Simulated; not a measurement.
# Mg3Au3Gd3, r2SCAN: a self-consistent calculation at fixed positions

Program: an electronic-structure code (development build), plane waves with its own PAW datasets. The cell matches entry 1510159 of the Crystallography Open Database, at 0.989 times its volume per atom.

## Input

Lengths are in Å, energies in eV and positions fractional. Keys for the starting density, mixing and convergence are left out.

```yaml
crystal:
  lattice:
    - [7.53433418, 0.0, 0.0]
    - [-3.76716709, 6.52492468, 0.0]
    - [0.0, 0.0, 4.11145717]
  atoms:
    - { symbol: Mg, position: [0.754, 0.0, 0.5] }
    - { symbol: Mg, position: [0.246, 0.246, 0.5] }
    - { symbol: Mg, position: [0.0, 0.754, 0.5] }
    - { symbol: Au, position: [0.0, 0.0, 0.0] }
    - { symbol: Au, position: [0.3333, 0.6667, 0.5] }
    - { symbol: Au, position: [0.6667, 0.3333, 0.5] }
    - { symbol: Gd, position: [0.4125, 0.0, 0.0] }
    - { symbol: Gd, position: [0.5875, 0.5875, 0.0] }
    - { symbol: Gd, position: [0.0, 0.4125, 0.0] }
kpoints:
  mp_grid: { grid: [3, 3, 5], shift: [0.0, 0.0, 0.0] }
magnetization:
  spin_polarized: false
scf:
  occupations: { method: fermi_dirac }
  lower_state_search: standard
hamiltonian:
  pseudopotentials: { kind: paw }
  xc: r2scan
basis:
  ecutwfc: 500
```

## Result

- Free energy: -73290.8618 eV per cell, -8143.4291 eV per atom (its zero depends on the PAW datasets)
- Energy extrapolated to zero smearing: -73290.6285 eV per cell
- Valence electrons: 141
- k-points at the start of the run: 23 (the crystal's symmetry wasn't imposed)
- Spin: not polarised

Electrons near each atom are the smooth valence density's integral over a sphere (radii in Å: Mg 1.40, Au 1.40, Gd 1.40). The spheres may overlap, only waves up to 11 Å⁻¹ are summed, and the values aren't ionic charges.

| Atom | Electrons |
|---|---|
| Mg 1 | 9.05 |
| Mg 2 | 9.05 |
| Mg 3 | 9.05 |
| Au 4 | 18.03 |
| Au 5 | 17.99 |
| Au 6 | 17.99 |
| Gd 7 | 15.85 |
| Gd 8 | 15.85 |
| Gd 9 | 15.85 |

Long-wave Fourier components of the smooth valence density, as its integral over the cell times exp(-iG·r), in electrons:

| h k l | d, Å | Re | Im |
|---|---|---|---|
| 1 0 0 | 6.525 | -1.49 | 0.00 |
| 1 -1 0 | 6.525 | -1.51 | 0.00 |
| 0 1 0 | 6.525 | -1.49 | 0.00 |
| 0 0 1 | 4.112 | 0.42 | 0.00 |
| 2 -1 0 | 3.767 | 18.7 | 8.83 |
| 1 1 0 | 3.767 | 18.7 | -8.83 |
| 1 -2 0 | 3.767 | 18.7 | -8.83 |
| 1 0 1 | 3.478 | 10.2 | 0.00 |
| 1 0 -1 | 3.478 | 10.2 | 0.00 |
| 1 -1 1 | 3.478 | 10.2 | 0.00 |
| 1 -1 -1 | 3.478 | 10.2 | 0.00 |
| 0 1 1 | 3.478 | 10.2 | 0.00 |
| 0 1 -1 | 3.478 | 10.2 | 0.00 |
| 2 0 0 | 3.263 | 14.2 | 0.00 |

This state isn't known to be the ground state.
